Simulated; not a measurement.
# Hf2Si2Te8, r2SCAN: a self-consistent calculation at fixed positions

Program: an electronic-structure code (development build), plane waves with its own PAW datasets. The cell is a known structure type with other elements put in, then strained and with its atoms displaced. It was generated, and needn't be a real material.

## Input

Lengths are in Å, energies in eV and positions fractional. Keys for the starting density, mixing and convergence are left out.

```yaml
crystal:
  lattice:
    - [3.990546, -0.061543, -0.00978]
    - [2.118629, -8.067619, -0.082647]
    - [0.026968, -0.106969, -10.851972]
  atoms:
    - { symbol: Hf, position: [0.647868, 0.681101, 0.759107] }
    - { symbol: Hf, position: [0.321504, 0.342864, 0.285797] }
    - { symbol: Si, position: [0.236038, 0.526519, 0.450792] }
    - { symbol: Si, position: [0.824957, 0.44418, 0.919335] }
    - { symbol: Te, position: [0.119174, 0.946113, 0.753907] }
    - { symbol: Te, position: [0.987325, 0.025861, 0.253129] }
    - { symbol: Te, position: [0.126635, 0.821276, 0.960768] }
    - { symbol: Te, position: [0.825874, 0.220489, 0.464189] }
    - { symbol: Te, position: [0.266138, 0.444703, 0.709792] }
    - { symbol: Te, position: [0.682137, 0.571897, 0.188053] }
    - { symbol: Te, position: [0.373433, 0.223807, 0.007788] }
    - { symbol: Te, position: [0.582365, 0.758698, 0.521257] }
kpoints:
  mp_grid: { grid: [5, 3, 2], shift: [0.0, 0.0, 0.0] }
magnetization:
  spin_polarized: false
scf:
  occupations: { method: fermi_dirac, width: 0.0729 }
  lower_state_search: "off"
hamiltonian:
  pseudopotentials: { kind: paw }
  xc: r2scan
basis:
  ecutwfc: 500
```

## Result

- Free energy: -88704.4349 eV per cell, -7392.0362 eV per atom (its zero depends on the PAW datasets)
- Energy extrapolated to zero smearing: -88704.4290 eV per cell
- Valence electrons: 188
- k-points at the start of the run: 16
- Spin: not polarised

Electrons near each atom are the smooth valence density's integral over a sphere (radii in Å: Hf 1.40, Si 1.40, Te 1.40). The spheres may overlap, only waves up to 11 Å⁻¹ are summed, and the values aren't ionic charges.

| Atom | Electrons |
|---|---|
| Hf 1 | 24.20 |
| Hf 2 | 24.03 |
| Si 3 | 3.22 |
| Si 4 | 3.06 |
| Te 5 | 14.36 |
| Te 6 | 14.02 |
| Te 7 | 14.22 |
| Te 8 | 14.14 |
| Te 9 | 14.24 |
| Te 10 | 14.14 |
| Te 11 | 14.07 |
| Te 12 | 14.19 |

Long-wave Fourier components of the smooth valence density, as its integral over the cell times exp(-iG·r), in electrons:

| h k l | d, Å | Re | Im |
|---|---|---|---|
| 0 0 1 | 10.850 | -2.32 | 3.46 |
| 0 1 0 | 8.033 | -16.4 | 4.12 |
| 0 1 1 | 6.517 | -38.8 | 7.30 |
| 0 1 -1 | 6.397 | 50.9 | 4.24 |
| 0 0 2 | 5.425 | -37.1 | 8.83 |
| 0 1 2 | 4.537 | 29.9 | 1.53 |
| 0 1 -2 | 4.456 | 10.7 | -15.3 |
| 0 2 0 | 4.016 | -22.3 | 7.91 |
| 1 1 0 | 3.900 | 4.77 | -8.92 |
| 1 0 0 | 3.844 | -10.9 | -10.3 |
| 0 2 1 | 3.791 | 8.11 | -6.35 |
| 0 2 -1 | 3.743 | 1.55 | 4.57 |
| 1 1 1 | 3.680 | 16.5 | 4.27 |
| 1 1 -1 | 3.659 | -18.9 | 10.2 |

This state isn't known to be the ground state.
